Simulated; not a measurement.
# SnP, r2SCAN: a self-consistent calculation at fixed positions

Program: an electronic-structure code (development build), plane waves with its own PAW datasets. The cell is a known structure type with other elements put in, at an estimated volume. It was generated, and needn't be a real material.

## Input

Lengths are in Å, energies in eV and positions fractional. Keys for the starting density, mixing and convergence are left out.

```yaml
crystal:
  lattice:
    - [0.0, 2.867915, 2.867915]
    - [2.867915, 0.0, 2.867915]
    - [2.867915, 2.867915, 0.0]
  atoms:
    - { symbol: Sn, position: [0.0, 0.0, 0.0] }
    - { symbol: P, position: [0.5, 0.5, 0.5] }
kpoints:
  mp_grid: { grid: [5, 5, 5], shift: [0.0, 0.0, 0.0] }
magnetization:
  spin_polarized: false
scf:
  occupations: { method: fermi_dirac }
  lower_state_search: "off"
hamiltonian:
  pseudopotentials: { kind: paw }
  xc: r2scan
basis:
  ecutwfc: 500
```

## Result

- Free energy: -6797.6829 eV per cell, -3398.8415 eV per atom (its zero depends on the PAW datasets)
- Energy extrapolated to zero smearing: -6797.6673 eV per cell
- Valence electrons: 19
- k-points at the start of the run: 10
- Spin: not polarised

Electrons near each atom are the smooth valence density's integral over a sphere (radii in Å: Sn 1.40, P 1.39). The spheres may overlap, only waves up to 11 Å⁻¹ are summed, and the values aren't ionic charges.

| Atom | Electrons |
|---|---|
| Sn 1 | 12.06 |
| P 2 | 4.32 |

Long-wave Fourier components of the smooth valence density, as its integral over the cell times exp(-iG·r), in electrons:

| h k l | d, Å | Re | Im |
|---|---|---|---|
| 0 1 0 | 3.312 | 6.61 | 0.00 |
| 1 0 0 | 3.312 | 6.61 | 0.00 |
| 1 1 1 | 3.312 | 6.61 | 0.00 |
| 0 0 1 | 3.312 | 6.61 | 0.00 |
| 0 1 1 | 2.868 | 9.36 | 0.00 |
| 1 0 1 | 2.868 | 9.36 | 0.00 |
| 1 1 0 | 2.868 | 9.36 | 0.00 |
| 1 1 2 | 2.028 | 5.63 | 0.00 |
| 1 2 1 | 2.028 | 5.63 | 0.00 |
| 1 -1 0 | 2.028 | 5.63 | 0.00 |
| 2 1 1 | 2.028 | 5.63 | 0.00 |
| 0 1 -1 | 2.028 | 5.63 | 0.00 |
| 1 0 -1 | 2.028 | 5.63 | 0.00 |
| 0 1 2 | 1.729 | 4.30 | 0.00 |

This state isn't known to be the ground state.
